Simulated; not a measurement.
# CrCe, r2SCAN: a self-consistent calculation at fixed positions

Program: an electronic-structure code (development build), plane waves with its own PAW datasets. The system is an isolated atom, molecule or cluster in a periodic box.

## Input

Lengths are in Å, energies in eV and positions fractional. Keys for the starting density, mixing and convergence are left out.

```yaml
crystal:
  lattice:
    - [9.776691, 0.0, 0.0]
    - [0.0, 10.811962, 0.0]
    - [0.0, 0.0, 11.111377]
  atoms:
    - { symbol: Cr, position: [0.569272585, 0.381409227, 0.387296458], spin: 6.0 }
    - { symbol: Ce, position: [0.430727415, 0.618590773, 0.612703542], spin: 2.0 }
kpoints:
  mp_grid: { grid: [1, 1, 1], shift: [0.0, 0.0, 0.0] }
magnetization:
  spin_polarized: true
scf:
  occupations: { method: fermi_dirac }
hamiltonian:
  pseudopotentials: { kind: paw }
  xc: r2scan
basis:
  ecutwfc: 500
```

## Result

- Free energy: -9965.6732 eV per cell, -4982.8366 eV per atom (its zero depends on the PAW datasets)
- Energy extrapolated to zero smearing: -9965.6256 eV per cell
- Valence electrons: 26
- k-points at the start of the run: 1
- Spin: collinear
- Total spin moment of the cell: about 8.0 μB

Electrons near each atom are the smooth valence density's integral over a sphere (radii in Å: Cr 1.40, Ce 1.40). The spheres may overlap, only waves up to 11 Å⁻¹ are summed, and the values aren't ionic charges. The spin moments are the program's own, from other spheres that don't overlap.

| Atom | Electrons | Spin moment, μB |
|---|---|---|
| Cr 1 | 12.78 | 5.04 |
| Ce 2 | 9.29 | 1.92 |

Long-wave Fourier components of the smooth valence density, as its integral over the cell times exp(-iG·r), in electrons:

| h k l | d, Å | Re | Im |
|---|---|---|---|
| 0 0 1 | 11.111 | -18.6 | -1.77 |
| 0 1 0 | 10.812 | -18.0 | -1.86 |
| 1 0 0 | 9.777 | -21.8 | 1.21 |
| 0 1 1 | 7.749 | 2.89 | 3.08 |
| 0 1 -1 | 7.749 | 23.0 | 0.12 |
| 1 0 1 | 7.340 | 21.9 | 0.88 |
| 1 0 -1 | 7.340 | 9.55 | -2.93 |
| 1 1 0 | 7.252 | 21.5 | 1.00 |
| 1 -1 0 | 7.252 | 8.76 | -3.00 |
| 1 1 1 | 6.073 | -11.4 | -2.98 |
| 1 1 -1 | 6.073 | -19.8 | 1.37 |
| 1 -1 1 | 6.073 | -19.1 | 1.61 |
| 1 -1 -1 | 6.073 | 6.53 | 3.37 |
| 0 0 2 | 5.556 | 3.35 | 3.60 |

This state isn't known to be the ground state.
